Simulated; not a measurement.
# Pd4Si2Ca4, LDA with spin-orbit coupling: a self-consistent calculation at fixed positions

Program: an electronic-structure code (development build), plane waves with its own PAW datasets. The cell is a known structure type with other elements put in, then strained and with its atoms displaced. It was generated, and needn't be a real material.

## Input

Lengths are in Å, energies in eV and positions fractional. Keys for the starting density, mixing and convergence are left out.

```yaml
crystal:
  lattice:
    - [-4.935522, 0.001132, 2.745172]
    - [-0.001904, 0.000231, 5.486916]
    - [-0.002507, 7.546491, 2.743776]
  atoms:
    - { symbol: Pd, position: [0.832735, 0.534808, 0.248506] }
    - { symbol: Pd, position: [0.193089, 0.644758, 0.753543] }
    - { symbol: Pd, position: [0.659468, 0.661196, 0.767924] }
    - { symbol: Pd, position: [0.330333, 0.046901, 0.256919] }
    - { symbol: Si, position: [0.971069, 0.424829, 0.981324] }
    - { symbol: Si, position: [0.506936, 0.66551, 0.484909] }
    - { symbol: Ca, position: [0.871129, 0.945397, 0.415206] }
    - { symbol: Ca, position: [0.17606, 0.18759, 0.618122] }
    - { symbol: Ca, position: [0.667145, 0.088784, 0.895959] }
    - { symbol: Ca, position: [0.336876, 0.6379, 0.085444] }
kpoints:
  mp_grid: { grid: [4, 4, 3], shift: [0.5, 0.5, 0.5] }
magnetization:
  noncollinear: true
  spin_orbit: true
scf:
  occupations: { method: fermi_dirac }
hamiltonian:
  pseudopotentials: { kind: paw_fr }
  xc: lda
basis:
  ecutwfc: 420
```

## Result

- Free energy: -35701.7588 eV per cell, -3570.1759 eV per atom (its zero depends on the PAW datasets)
- Energy extrapolated to zero smearing: -35701.7016 eV per cell
- Valence electrons: 120
- k-points at the start of the run: 24
- Spin: spinor wavefunctions, with every site's spin moment under 0.01 μB

Electrons near each atom are the smooth valence density's integral over a sphere (radii in Å: Pd 1.40, Si 1.40, Ca 1.40). The spheres may overlap, only waves up to 11 Å⁻¹ are summed, and the values aren't ionic charges.

| Atom | Electrons |
|---|---|
| Pd 1 | 17.48 |
| Pd 2 | 17.52 |
| Pd 3 | 17.59 |
| Pd 4 | 17.52 |
| Si 5 | 3.75 |
| Si 6 | 3.72 |
| Ca 7 | 8.52 |
| Ca 8 | 8.55 |
| Ca 9 | 8.54 |
| Ca 10 | 8.54 |

Long-wave Fourier components of the smooth valence density, as its integral over the cell times exp(-iG·r), in electrons:

| h k l | d, Å | Re | Im |
|---|---|---|---|
| 0 0 1 | 7.546 | 2.16 | 2.33 |
| 1 0 0 | 4.935 | -1.79 | -2.20 |
| 1 1 1 | 4.572 | -13.0 | 18.3 |
| 1 1 0 | 4.571 | -14.3 | -15.9 |
| 0 1 0 | 4.569 | -9.23 | 21.6 |
| 0 1 1 | 4.569 | -23.8 | -8.60 |
| 1 0 1 | 4.131 | -7.37 | -1.03 |
| 1 0 -1 | 4.129 | -10.1 | 4.91 |
| 0 0 2 | 3.773 | -41.5 | 5.21 |
| 1 1 2 | 3.472 | 8.28 | 20.5 |
| 1 1 -1 | 3.471 | 19.5 | -7.85 |
| 0 1 -1 | 3.471 | 3.99 | 14.2 |
| 0 1 2 | 3.470 | 12.5 | -6.89 |
| 1 0 2 | 2.998 | -16.3 | 1.08 |

This state isn't known to be the ground state.
